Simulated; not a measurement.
# C7Br3H11, r2SCAN: a self-consistent calculation at fixed positions

Program: an electronic-structure code (development build), plane waves with its own PAW datasets. The system is an isolated atom, molecule or cluster in a periodic box.

## Input

Lengths are in Å, energies in eV and positions fractional. Keys for the starting density, mixing and convergence are left out.

```yaml
crystal:
  lattice:
    - [15.584625, 0.0, 0.0]
    - [0.0, 15.224167, 0.0]
    - [0.0, 0.0, 16.015925]
  atoms:
    - { symbol: C, position: [0.543409244, 0.547290785, 0.575101933] }
    - { symbol: C, position: [0.518180108, 0.571024873, 0.489643689] }
    - { symbol: C, position: [0.438920218, 0.515812197, 0.452131449] }
    - { symbol: C, position: [0.401889491, 0.468645912, 0.523637528] }
    - { symbol: C, position: [0.461042532, 0.396892857, 0.561295094] }
    - { symbol: C, position: [0.542564597, 0.446485097, 0.578416795] }
    - { symbol: C, position: [0.475161884, 0.451217829, 0.385870311] }
    - { symbol: Br, position: [0.654650782, 0.602756349, 0.612648886] }
    - { symbol: H, position: [0.495049452, 0.565503015, 0.614457381] }
    - { symbol: H, position: [0.501768171, 0.646474046, 0.490911895] }
    - { symbol: H, position: [0.572242496, 0.562858684, 0.444106734] }
    - { symbol: Br, position: [0.358789808, 0.596389679, 0.403423472] }
    - { symbol: H, position: [0.375752452, 0.513272315, 0.565810902] }
    - { symbol: H, position: [0.345349218, 0.437271314, 0.489608403] }
    - { symbol: Br, position: [0.407998661, 0.365555458, 0.66395084] }
    - { symbol: H, position: [0.467688483, 0.353525954, 0.513555386] }
    - { symbol: H, position: [0.575002062, 0.42708856, 0.636419211] }
    - { symbol: H, position: [0.58932923, 0.42089933, 0.522966383] }
    - { symbol: H, position: [0.422850351, 0.412759138, 0.36669447] }
    - { symbol: H, position: [0.506390991, 0.485600398, 0.33604916] }
    - { symbol: H, position: [0.52326602, 0.41264604, 0.417566142] }
kpoints:
  mp_grid: { grid: [1, 1, 1], shift: [0.0, 0.0, 0.0] }
magnetization:
  spin_polarized: false
scf:
  occupations: { method: fermi_dirac, width: 0.0184 }
  lower_state_search: "off"
hamiltonian:
  pseudopotentials: { kind: paw }
  xc: r2scan
basis:
  ecutwfc: 500
```

## Result

- Free energy: -10316.1719 eV per cell, -491.2463 eV per atom (its zero depends on the PAW datasets)
- Energy extrapolated to zero smearing: -10316.1719 eV per cell
- Valence electrons: 60
- k-points at the start of the run: 1
- Spin: not polarised

Electrons near each atom are the smooth valence density's integral over a sphere (radii in Å: C 1.06, Br 1.40, H 0.66). The spheres may overlap, only waves up to 11 Å⁻¹ are summed, and the values aren't ionic charges.

| Atom | Electrons |
|---|---|
| C 1 | 4.56 |
| C 2 | 4.57 |
| C 3 | 4.47 |
| C 4 | 4.77 |
| C 5 | 4.59 |
| C 6 | 4.59 |
| C 7 | 4.70 |
| Br 8 | 6.11 |
| H 9 | 0.99 |
| H 10 | 0.79 |
| H 11 | 0.85 |
| Br 12 | 6.24 |
| H 13 | 0.95 |
| H 14 | 0.83 |
| Br 15 | 6.25 |
| H 16 | 0.98 |
| H 17 | 0.87 |
| H 18 | 0.76 |
| H 19 | 0.93 |
| H 20 | 0.90 |
| H 21 | 0.90 |

Long-wave Fourier components of the smooth valence density, as its integral over the cell times exp(-iG·r), in electrons:

| h k l | d, Å | Re | Im |
|---|---|---|---|
| 0 0 1 | 16.016 | -48.4 | 7.63 |
| 1 0 0 | 15.585 | -49.2 | -6.71 |
| 0 1 0 | 15.224 | -50.2 | -0.95 |
| 1 0 1 | 11.169 | 35.3 | -0.62 |
| 1 0 -1 | 11.169 | 44.7 | 10.9 |
| 0 1 1 | 11.034 | 45.1 | -5.52 |
| 0 1 -1 | 11.034 | 37.1 | 4.40 |
| 1 1 0 | 10.890 | 37.0 | 8.14 |
| 1 -1 0 | 10.890 | 46.1 | 2.54 |
| 1 1 1 | 9.006 | -30.5 | -7.39 |
| 1 1 -1 | 9.006 | -32.2 | -3.33 |
| 1 -1 1 | 9.006 | -29.2 | 6.06 |
| 1 -1 -1 | 9.006 | -44.8 | -12.6 |
| 0 0 2 | 8.008 | 22.6 | -8.88 |

This state isn't known to be the ground state.
